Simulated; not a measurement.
# Ag2K2Te2, PBE: a self-consistent calculation at fixed positions

Program: an electronic-structure code (development build), plane waves with its own PAW datasets. The cell is a known structure type with other elements put in, at an estimated volume. It was generated, and needn't be a real material.

## Input

Lengths are in Å, energies in eV and positions fractional. Keys for the starting density, mixing and convergence are left out.

```yaml
crystal:
  lattice:
    - [2.270684, 3.932937, 0.0]
    - [-2.270684, 3.932937, 0.0]
    - [0.0, 0.0, 10.131528]
  atoms:
    - { symbol: Ag, position: [0.3333, 0.3334, 0.75] }
    - { symbol: Ag, position: [0.6666, 0.6667, 0.25] }
    - { symbol: K, position: [0.0, 0.0, 0.0] }
    - { symbol: K, position: [0.0, 0.0, 0.5] }
    - { symbol: Te, position: [0.3333, 0.3334, 0.25] }
    - { symbol: Te, position: [0.6666, 0.6667, 0.75] }
kpoints:
  mp_grid: { grid: [5, 5, 2], shift: [0.0, 0.0, 0.5] }
magnetization:
  spin_polarized: false
scf:
  occupations: { method: fermi_dirac, width: 0.0166 }
  lower_state_search: "off"
hamiltonian:
  pseudopotentials: { kind: paw }
  xc: pbe
basis:
  ecutwfc: 420
```

## Result

- Free energy: -32220.0638 eV per cell, -5370.0106 eV per atom (its zero depends on the PAW datasets)
- Energy extrapolated to zero smearing: -32220.0638 eV per cell
- Valence electrons: 88
- k-points at the start of the run: 9
- Spin: not polarised

Electrons near each atom are the smooth valence density's integral over a sphere (radii in Å: Ag 1.40, K 1.40, Te 1.40). The spheres may overlap, only waves up to 11 Å⁻¹ are summed, and the values aren't ionic charges.

| Atom | Electrons |
|---|---|
| Ag 1 | 18.22 |
| Ag 2 | 18.22 |
| K 3 | 7.83 |
| K 4 | 7.83 |
| Te 5 | 14.28 |
| Te 6 | 14.28 |

Long-wave Fourier components of the smooth valence density, as the integral over the cell of the density times exp(-iG·r), in electrons:

| h k l | d, Å | Re | Im |
|---|---|---|---|
| 0 0 2 | 5.066 | -44.7 | 0.00 |
| 0 1 0 | 3.933 | -14.0 | 0.01 |
| 1 0 0 | 3.933 | -14.0 | -0.01 |
| 1 1 0 | 3.933 | -14.0 | 0.00 |
| 0 1 1 | 3.666 | 5.67 | 0.00 |
| 0 1 -1 | 3.666 | -5.67 | 0.00 |
| 1 0 1 | 3.666 | 5.67 | 0.00 |
| 1 0 -1 | 3.666 | -5.67 | 0.00 |
| 1 1 1 | 3.666 | -5.67 | 0.00 |
| 1 1 -1 | 3.666 | 5.67 | 0.00 |
| 0 1 2 | 3.107 | 33.0 | -0.01 |
| 0 1 -2 | 3.107 | 33.0 | -0.01 |
| 1 0 2 | 3.107 | 33.0 | 0.01 |
| 1 0 -2 | 3.107 | 33.0 | 0.01 |

This state isn't known to be the ground state.
